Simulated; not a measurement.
# Ge2Te2, PBE with spin-orbit coupling: a self-consistent calculation at fixed positions

Program: an electronic-structure code (development build), plane waves with its own PAW datasets. The cell is a known structure type with other elements put in, at an estimated volume. It was generated, and needn't be a real material.

## Input

Lengths are in Å, energies in eV and positions fractional. Keys for the starting density, mixing and convergence are left out.

```yaml
crystal:
  lattice:
    - [2.145452, 3.716029, 0.0]
    - [-2.145452, 3.716029, 0.0]
    - [0.0, 0.0, 6.570887]
  atoms:
    - { symbol: Ge, position: [0.0, 0.0, 0.0] }
    - { symbol: Ge, position: [0.0, 0.0, 0.5] }
    - { symbol: Te, position: [0.3333, 0.3334, 0.25] }
    - { symbol: Te, position: [0.6666, 0.6667, 0.75] }
kpoints:
  mp_grid: { grid: [5, 5, 3], shift: [0.0, 0.0, 0.5] }
magnetization:
  noncollinear: true
  spin_orbit: true
scf:
  occupations: { method: gaussian, width: 0.0111 }
hamiltonian:
  pseudopotentials: { kind: paw_fr }
  xc: pbe
basis:
  ecutwfc: 420
```

## Result

- Free energy: -22555.4253 eV per cell, -5638.8563 eV per atom (its zero depends on the PAW datasets)
- Energy extrapolated to zero smearing: -22555.4253 eV per cell
- Valence electrons: 60
- k-points at the start of the run: 18
- Spin: spinor wavefunctions, with every site's spin moment under 0.01 μB

Electrons near each atom are the smooth valence density's integral over a sphere (radii in Å: Ge 1.40, Te 1.40). The spheres may overlap, only waves up to 11 Å⁻¹ are summed, and the values aren't ionic charges.

| Atom | Electrons |
|---|---|
| Ge 1 | 12.64 |
| Ge 2 | 12.64 |
| Te 3 | 14.07 |
| Te 4 | 14.07 |

Long-wave Fourier components of the smooth valence density, as the integral over the cell of the density times exp(-iG·r), in electrons:

| h k l | d, Å | Re | Im |
|---|---|---|---|
| 0 1 0 | 3.716 | 10.3 | 0.00 |
| 1 0 0 | 3.716 | 10.3 | 0.00 |
| 1 1 0 | 3.716 | 10.3 | 0.00 |
| 0 0 2 | 3.285 | -0.09 | 0.00 |
| 1 0 1 | 3.235 | -17.3 | -0.01 |
| 1 0 -1 | 3.235 | 17.3 | 0.01 |
| 0 1 1 | 3.235 | -17.3 | 0.01 |
| 0 1 -1 | 3.235 | 17.3 | -0.01 |
| 1 1 1 | 3.235 | 17.3 | 0.00 |
| 1 1 -1 | 3.235 | -17.3 | 0.00 |
| 1 0 2 | 2.461 | 24.7 | 0.00 |
| 1 0 -2 | 2.461 | 24.7 | 0.00 |
| 0 1 2 | 2.461 | 24.7 | 0.00 |
| 0 1 -2 | 2.461 | 24.7 | 0.00 |

This state isn't known to be the ground state.
